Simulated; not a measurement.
# F6YCs2Na, r2SCAN: a self-consistent calculation at fixed positions

Program: an electronic-structure code (development build), plane waves with its own PAW datasets. The cell is strained, with displaced atoms. It was generated, and needn't be a real material.

## Input

Lengths are in Å, energies in eV and positions fractional. Keys for the starting density, mixing and convergence are left out.

```yaml
crystal:
  lattice:
    - [0.074494, 4.557067, 4.508115]
    - [4.390342, 0.074319, 4.50829]
    - [4.335624, 4.502524, 0.129037]
  atoms:
    - { symbol: F, position: [0.736289, 0.245352, 0.255037] }
    - { symbol: F, position: [0.252252, 0.760365, 0.25296] }
    - { symbol: F, position: [0.249955, 0.739221, 0.760773] }
    - { symbol: F, position: [0.753125, 0.251009, 0.748208] }
    - { symbol: F, position: [0.256264, 0.24716, 0.751822] }
    - { symbol: F, position: [0.76417, 0.757368, 0.241124] }
    - { symbol: "Y", position: [0.993598, 0.000336, 0.998828] }
    - { symbol: Cs, position: [0.248005, 0.250442, 0.238817] }
    - { symbol: Cs, position: [0.747244, 0.743981, 0.746957] }
    - { symbol: Na, position: [0.504593, 0.49196, 0.5102] }
kpoints:
  mp_grid: { grid: [4, 4, 4], shift: [0.5, 0.0, 0.0] }
magnetization:
  spin_polarized: false
scf:
  occupations: { method: gaussian, width: 0.0531 }
  lower_state_search: "off"
hamiltonian:
  pseudopotentials: { kind: paw }
  xc: r2scan
basis:
  ecutwfc: 500
```

## Result

- Free energy: -21597.0078 eV per cell, -2159.7008 eV per atom (its zero depends on the PAW datasets)
- Energy extrapolated to zero smearing: -21597.0078 eV per cell
- Valence electrons: 80
- k-points at the start of the run: 32
- Spin: not polarised

Electrons near each atom are the smooth valence density's integral over a sphere (radii in Å: F 0.96, Y 1.40, Cs 1.40, Na 1.40). The spheres may overlap, only waves up to 11 Å⁻¹ are summed, and the values aren't ionic charges.

| Atom | Electrons |
|---|---|
| F 1 | 6.75 |
| F 2 | 6.73 |
| F 3 | 6.76 |
| F 4 | 6.75 |
| F 5 | 6.74 |
| F 6 | 6.76 |
| Y 7 | 9.01 |
| Cs 8 | 6.71 |
| Cs 9 | 6.71 |
| Na 10 | 8.59 |

Long-wave Fourier components of the smooth valence density, as the integral over the cell of the density times exp(-iG·r), in electrons:

| h k l | d, Å | Re | Im |
|---|---|---|---|
| 1 1 1 | 5.209 | 0.37 | 0.67 |
| 0 1 0 | 5.097 | 0.37 | -0.46 |
| 1 0 0 | 5.091 | -0.20 | 0.44 |
| 0 0 1 | 5.011 | 0.80 | 0.56 |
| 1 0 1 | 4.491 | 17.1 | -1.34 |
| 1 1 0 | 4.441 | 17.2 | 1.62 |
| 0 1 1 | 4.324 | 17.2 | -1.09 |
| 2 1 1 | 3.204 | 7.72 | 3.83 |
| 1 2 1 | 3.145 | 7.45 | -0.36 |
| 1 1 2 | 3.121 | 7.32 | 0.73 |
| 0 1 -1 | 3.113 | 7.27 | 2.45 |
| 1 -1 0 | 3.109 | 7.30 | -1.04 |
| 1 0 -1 | 3.054 | 7.16 | 0.01 |
| 2 1 2 | 2.728 | 0.27 | 1.31 |

This state isn't known to be the ground state.
